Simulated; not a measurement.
# Ga4La2, r2SCAN: a self-consistent calculation at fixed positions

Program: an electronic-structure code (development build), plane waves with its own PAW datasets. The cell is strained, with displaced atoms. It was generated, and needn't be a real material.

## Input

Lengths are in Å, energies in eV and positions fractional. Keys for the starting density, mixing and convergence are left out.

```yaml
crystal:
  lattice:
    - [4.319189, 0.155028, -4.454834]
    - [-2.082673, 3.718805, -0.05609]
    - [4.34114, 0.035289, 4.476307]
  atoms:
    - { symbol: Ga, position: [0.40276, 0.640223, 0.905747] }
    - { symbol: Ga, position: [0.912256, 0.679067, 0.421157] }
    - { symbol: Ga, position: [0.081944, 0.332796, 0.582257] }
    - { symbol: Ga, position: [0.583709, 0.339615, 0.097862] }
    - { symbol: La, position: [0.002707, 0.005608, 0.002245] }
    - { symbol: La, position: [0.501834, 0.020442, 0.498687] }
kpoints:
  mp_grid: { grid: [3, 5, 3], shift: [0.0, 0.5, 0.5] }
magnetization:
  spin_polarized: false
scf:
  occupations: { method: fermi_dirac }
  lower_state_search: "off"
hamiltonian:
  pseudopotentials: { kind: paw }
  xc: r2scan
basis:
  ecutwfc: 500
```

## Result

- Free energy: -27695.2170 eV per cell, -4615.8695 eV per atom (its zero depends on the PAW datasets)
- Energy extrapolated to zero smearing: -27695.1696 eV per cell
- Valence electrons: 74
- k-points at the start of the run: 23
- Spin: not polarised

Electrons near each atom are the smooth valence density's integral over a sphere (radii in Å: Ga 1.40, La 1.40). The spheres may overlap, only waves up to 11 Å⁻¹ are summed, and the values aren't ionic charges.

| Atom | Electrons |
|---|---|
| Ga 1 | 12.19 |
| Ga 2 | 12.22 |
| Ga 3 | 12.23 |
| Ga 4 | 12.18 |
| La 5 | 8.13 |
| La 6 | 8.15 |

Long-wave Fourier components of the smooth valence density, as its integral over the cell times exp(-iG·r), in electrons:

| h k l | d, Å | Re | Im |
|---|---|---|---|
| 1 0 0 | 5.834 | 0.43 | -0.52 |
| 0 0 1 | 5.784 | -1.20 | -0.18 |
| 1 0 -1 | 4.464 | -30.0 | -1.96 |
| 0 1 -1 | 3.884 | -0.90 | 0.64 |
| 1 0 1 | 3.824 | -7.32 | -0.52 |
| 1 -1 0 | 3.807 | 2.27 | -0.52 |
| 0 1 0 | 3.763 | -10.6 | -1.31 |
| 1 -1 1 | 3.682 | -10.6 | 0.55 |
| 2 0 0 | 2.917 | 23.7 | 0.75 |
| 1 1 -1 | 2.916 | 26.1 | 0.41 |
| 0 0 2 | 2.892 | 23.2 | -0.39 |
| 0 1 -2 | 2.866 | 25.9 | 0.16 |
| 1 -1 -1 | 2.840 | 25.7 | 0.90 |
| 2 -1 0 | 2.815 | 25.2 | 1.27 |

This state isn't known to be the ground state.
